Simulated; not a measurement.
# O4BrNdTl2, r2SCAN +U: a self-consistent calculation at fixed positions

Program: an electronic-structure code (development build), plane waves with its own PAW datasets. The cell is a known structure type with other elements put in, at an estimated volume. It was generated, and needn't be a real material.

## Input

Lengths are in Å, energies in eV and positions fractional. Keys for the starting density, mixing and convergence are left out.

```yaml
crystal:
  lattice:
    - [3.880674, 0.0, 0.0]
    - [0.0, 3.880674, 0.0]
    - [0.0, 0.0, 9.136389]
  atoms:
    - { symbol: O, position: [0.5, 0.0, 0.847] }
    - { symbol: O, position: [0.0, 0.5, 0.847] }
    - { symbol: O, position: [0.5, 0.0, 0.153] }
    - { symbol: O, position: [0.0, 0.5, 0.153] }
    - { symbol: Br, position: [0.0, 0.0, 0.5] }
    - { symbol: Nd, position: [0.0, 0.0, 0.0], spin: 3.0 }
    - { symbol: Tl, position: [0.5, 0.5, 0.7265] }
    - { symbol: Tl, position: [0.5, 0.5, 0.2735] }
kpoints:
  mp_grid: { grid: [5, 5, 2], shift: [0.0, 0.0, 0.0] }
magnetization:
  spin_polarized: true
scf:
  occupations: { method: gaussian, width: 0.0111 }
hamiltonian:
  pseudopotentials: { kind: paw }
  xc: r2scan
  hubbard:
    projectors: all-electron-ortho-atomic
    sites: [{ species: Nd, l: f, u: 6.48, j: 0.92 }]
    double_counting: amf
basis:
  ecutwfc: 500
```

## Result

- Free energy: -35337.0361 eV per cell, -4417.1295 eV per atom (its zero depends on the PAW datasets)
- Energy extrapolated to zero smearing: -35337.0360 eV per cell
- Valence electrons: 71
- k-points at the start of the run: 26 (the crystal's symmetry wasn't imposed)
- Spin: collinear
- Total spin moment of the cell: about 0.8 μB

Electrons near each atom are the smooth valence density's integral over a sphere (radii in Å: O 0.95, Br 1.40, Nd 1.40, Tl 1.40). The spheres may overlap, only waves up to 11 Å⁻¹ are summed, and the values aren't ionic charges. The spin moments are the program's own, from other spheres that don't overlap.

| Atom | Electrons | Spin moment, μB |
|---|---|---|
| O 1 | 5.67 | -0.05 |
| O 2 | 5.67 | -0.05 |
| O 3 | 5.67 | -0.05 |
| O 4 | 5.67 | -0.05 |
| Br 5 | 6.01 | 0.01 |
| Nd 6 | 11.59 | 0.94 |
| Tl 7 | 11.19 | 0.00 |
| Tl 8 | 11.19 | 0.00 |

Eigenvalues of the Hubbard occupation matrices (spin up; spin down):

- Nd 6 4f: 0.01 0.01 0.01 0.02 0.04 0.99 1.00; 0.01 0.01 0.01 0.01 0.01 0.06 1.00

Long-wave Fourier components of the smooth valence density, as its integral over the cell times exp(-iG·r), in electrons:

| h k l | d, Å | Re | Im |
|---|---|---|---|
| 0 0 1 | 9.136 | 16.2 | 0.00 |
| 0 0 2 | 4.568 | -11.3 | 0.00 |
| 0 1 0 | 3.881 | -4.25 | 0.00 |
| 1 0 0 | 3.881 | -4.25 | 0.00 |
| 0 1 1 | 3.572 | 6.62 | 0.00 |
| 0 1 -1 | 3.572 | 6.62 | 0.00 |
| 1 0 1 | 3.572 | 6.62 | 0.00 |
| 1 0 -1 | 3.572 | 6.62 | 0.00 |
| 0 0 3 | 3.046 | -7.97 | 0.00 |
| 0 1 2 | 2.958 | 22.2 | 0.00 |
| 0 1 -2 | 2.958 | 22.2 | 0.00 |
| 1 0 2 | 2.958 | 22.2 | 0.00 |
| 1 0 -2 | 2.958 | 22.2 | 0.00 |
| 1 1 0 | 2.744 | 3.63 | 0.00 |

This state isn't known to be the ground state. An open f shell has many self-consistent states, and a run often ends in a higher one.
